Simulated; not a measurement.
# Ni2Cl4, PBE +U: a self-consistent calculation at fixed positions

Program: an electronic-structure code (development build), plane waves with its own PAW datasets. The cell is a known structure type with other elements put in, at an estimated volume. It was generated, and needn't be a real material.

## Input

Lengths are in Å, energies in eV and positions fractional. Keys for the starting density, mixing and convergence are left out.

```yaml
crystal:
  lattice:
    - [5.55611083, 0.0, 0.0]
    - [0.0, 5.55611083, 0.0]
    - [0.0, 0.0, 3.65231877]
  atoms:
    - { symbol: Ni, position: [0.0, 0.0, 0.0], spin: 2.0 }
    - { symbol: Ni, position: [0.5, 0.5, 0.5], spin: -2.0 }
    - { symbol: Cl, position: [0.304, 0.304, 0.0] }
    - { symbol: Cl, position: [0.696, 0.696, 0.0] }
    - { symbol: Cl, position: [0.804, 0.196, 0.5] }
    - { symbol: Cl, position: [0.196, 0.804, 0.5] }
kpoints:
  mp_grid: { grid: [3, 3, 5], shift: [0.0, 0.0, 0.0] }
magnetization:
  spin_polarized: true
scf:
  occupations: { method: fermi_dirac }
hamiltonian:
  pseudopotentials: { kind: paw }
  xc: pbe
  hubbard:
    projectors: all-electron-ortho-atomic
    sites: [{ species: Ni, l: d, u_eff: 5.07 }]
basis:
  ecutwfc: 420
```

## Result

- Free energy: -15998.6039 eV per cell, -2666.4340 eV per atom (its zero depends on the PAW datasets)
- Energy extrapolated to zero smearing: -15998.6039 eV per cell
- Valence electrons: 64
- k-points at the start of the run: 12
- Spin: collinear
- Total spin moment of the cell: about 0.0 μB

Electrons near each atom are the smooth valence density's integral over a sphere (radii in Å: Ni 1.38, Cl 1.28). The spheres may overlap, only waves up to 11 Å⁻¹ are summed, and the values aren't ionic charges. The spin moments are the program's own, from other spheres that don't overlap.

| Atom | Electrons | Spin moment, μB |
|---|---|---|
| Ni 1 | 17.30 | 1.62 |
| Ni 2 | 17.30 | -1.62 |
| Cl 3 | 6.29 | -0.04 |
| Cl 4 | 6.29 | -0.04 |
| Cl 5 | 6.29 | 0.04 |
| Cl 6 | 6.29 | 0.04 |

Long-wave Fourier components of the smooth valence density, as its integral over the cell times exp(-iG·r), in electrons:

| h k l | d, Å | Re | Im |
|---|---|---|---|
| 1 1 0 | 3.929 | 31.7 | 0.00 |
| 1 -1 0 | 3.929 | 31.7 | 0.00 |
| 0 1 1 | 3.052 | 22.3 | 0.00 |
| 0 1 -1 | 3.052 | 22.3 | 0.00 |
| 1 0 1 | 3.052 | 22.3 | 0.00 |
| 1 0 -1 | 3.052 | 22.3 | 0.00 |
| 0 2 0 | 2.778 | 16.3 | 0.00 |
| 2 0 0 | 2.778 | 16.3 | 0.00 |
| 1 1 1 | 2.675 | -10.4 | 0.00 |
| 1 1 -1 | 2.675 | -10.4 | 0.00 |
| 1 -1 1 | 2.675 | 10.4 | 0.00 |
| 1 -1 -1 | 2.675 | 10.4 | 0.00 |
| 1 2 0 | 2.485 | 6.04 | 0.00 |
| 1 -2 0 | 2.485 | -6.04 | 0.00 |

This state isn't known to be the ground state.
